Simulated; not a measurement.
# OCH2, B3LYP: a self-consistent calculation at fixed positions

Program: an electronic-structure code (development build), plane waves with its own PAW datasets. The system is an isolated atom, molecule or cluster in a periodic box.

## Input

Lengths are in Å, energies in eV and positions fractional. Keys for the starting density, mixing and convergence are left out.

```yaml
crystal:
  lattice:
    - [8.612465, 0.0, 0.0]
    - [0.0, 9.806373, 0.0]
    - [0.0, 0.0, 9.308923]
  atoms:
    - { symbol: O, position: [0.540906484, 0.599117945, 0.422529289] }
    - { symbol: C, position: [0.498310302, 0.49778848, 0.469746899] }
    - { symbol: H, position: [0.45645459, 0.482175932, 0.577695635] }
    - { symbol: H, position: [0.54354541, 0.400882055, 0.422304365] }
kpoints:
  mp_grid: { grid: [1, 1, 1], shift: [0, 0, 0] }
magnetization:
  spin_polarized: false
scf:
  occupations: { method: gaussian, width: 0.0842 }
hamiltonian:
  pseudopotentials: { kind: paw }
  xc: b3lyp
basis:
  ecutwfc: 420
```

## Result

- Free energy: -852.2300 eV per cell, -213.0575 eV per atom (its zero depends on the PAW datasets)
- Valence electrons: 12
- k-points at the start of the run: 1
- Spin: not polarised

Electrons near each atom are the smooth valence density's integral over a sphere (radii in Å: O 0.95, C 1.06, H 0.66). The spheres may overlap, only waves up to 11 Å⁻¹ are summed, and the values aren't ionic charges.

| Atom | Electrons |
|---|---|
| O 1 | 6.05 |
| C 2 | 5.36 |
| H 3 | 0.90 |
| H 4 | 0.86 |

Long-wave Fourier components of the smooth valence density, as its integral over the cell times exp(-iG·r), in electrons:

| h k l | d, Å | Re | Im |
|---|---|---|---|
| 0 1 0 | 9.806 | -10.2 | 2.87 |
| 0 0 1 | 9.309 | -10.5 | -3.52 |
| 1 0 0 | 8.613 | -11.1 | 1.50 |
| 0 1 1 | 6.751 | 10.3 | 0.36 |
| 0 1 -1 | 6.751 | 7.50 | -5.22 |
| 1 1 0 | 6.471 | 8.66 | -3.78 |
| 1 -1 0 | 6.471 | 10.2 | 1.52 |
| 1 0 1 | 6.322 | 10.6 | 2.00 |
| 1 0 -1 | 6.322 | 8.78 | -4.53 |
| 1 1 1 | 5.313 | -9.67 | 0.93 |
| 1 1 -1 | 5.313 | -5.58 | 5.46 |
| 1 -1 1 | 5.313 | -8.38 | -4.22 |
| 1 -1 -1 | 5.313 | -9.45 | 1.62 |
| 0 2 0 | 4.903 | 5.81 | -4.12 |

This state isn't known to be the ground state.
